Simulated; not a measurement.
# Al2I6, r2SCAN: a self-consistent calculation at fixed positions

Program: an electronic-structure code (development build), plane waves with its own PAW datasets. The cell is a known structure type with other elements put in, at an estimated volume. It was generated, and needn't be a real material.

## Input

Lengths are in Å, energies in eV and positions fractional. Keys for the starting density, mixing and convergence are left out.

```yaml
crystal:
  lattice:
    - [3.579227, 6.199392, 0.0]
    - [-3.579227, 6.199392, 0.0]
    - [0.0, -4.132928, 6.330308]
  atoms:
    - { symbol: Al, position: [0.0, 0.0, 0.0] }
    - { symbol: Al, position: [0.5, 0.5, 0.5] }
    - { symbol: I, position: [0.878, 0.622, 0.75] }
    - { symbol: I, position: [0.25, 0.878, 0.75] }
    - { symbol: I, position: [0.622, 0.25, 0.75] }
    - { symbol: I, position: [0.122, 0.378, 0.25] }
    - { symbol: I, position: [0.75, 0.122, 0.25] }
    - { symbol: I, position: [0.378, 0.75, 0.25] }
kpoints:
  mp_grid: { grid: [3, 3, 3], shift: [0.0, 0.0, 0.5] }
magnetization:
  spin_polarized: false
scf:
  occupations: { method: fermi_dirac }
  lower_state_search: "off"
hamiltonian:
  pseudopotentials: { kind: paw }
  xc: r2scan
basis:
  ecutwfc: 500
```

## Result

- Free energy: -46253.3613 eV per cell, -5781.6702 eV per atom (its zero depends on the PAW datasets)
- Energy extrapolated to zero smearing: -46253.3612 eV per cell
- Valence electrons: 108
- k-points at the start of the run: 6
- Spin: not polarised

Electrons near each atom are the smooth valence density's integral over a sphere (radii in Å: Al 1.40, I 1.40). The spheres may overlap, only waves up to 11 Å⁻¹ are summed, and the values aren't ionic charges.

| Atom | Electrons |
|---|---|
| Al 1 | 1.86 |
| Al 2 | 1.86 |
| I 3 | 15.13 |
| I 4 | 15.13 |
| I 5 | 15.13 |
| I 6 | 15.13 |
| I 7 | 15.13 |
| I 8 | 15.13 |

Long-wave Fourier components of the smooth valence density, as the integral over the cell of the density times exp(-iG·r), in electrons:

| h k l | d, Å | Re | Im |
|---|---|---|---|
| 0 1 -1 | 5.191 | 13.8 | 0.00 |
| 1 0 -1 | 5.191 | 13.8 | 0.00 |
| 1 1 0 | 5.191 | 13.8 | 0.00 |
| 0 1 1 | 3.769 | -7.75 | 0.00 |
| 1 0 1 | 3.769 | -7.75 | 0.00 |
| 1 1 -2 | 3.769 | -7.75 | 0.00 |
| 1 2 -1 | 3.579 | -31.5 | 0.00 |
| 1 -1 0 | 3.579 | -31.5 | 0.00 |
| 2 1 -1 | 3.579 | -31.5 | 0.00 |
| 0 0 2 | 3.165 | -62.4 | 0.00 |
| 1 2 0 | 3.116 | 50.9 | 0.00 |
| 1 2 -2 | 3.116 | -50.9 | 0.00 |
| 1 -1 1 | 3.116 | 50.9 | 0.00 |
| 1 -1 -1 | 3.116 | -50.9 | 0.00 |

This state isn't known to be the ground state.
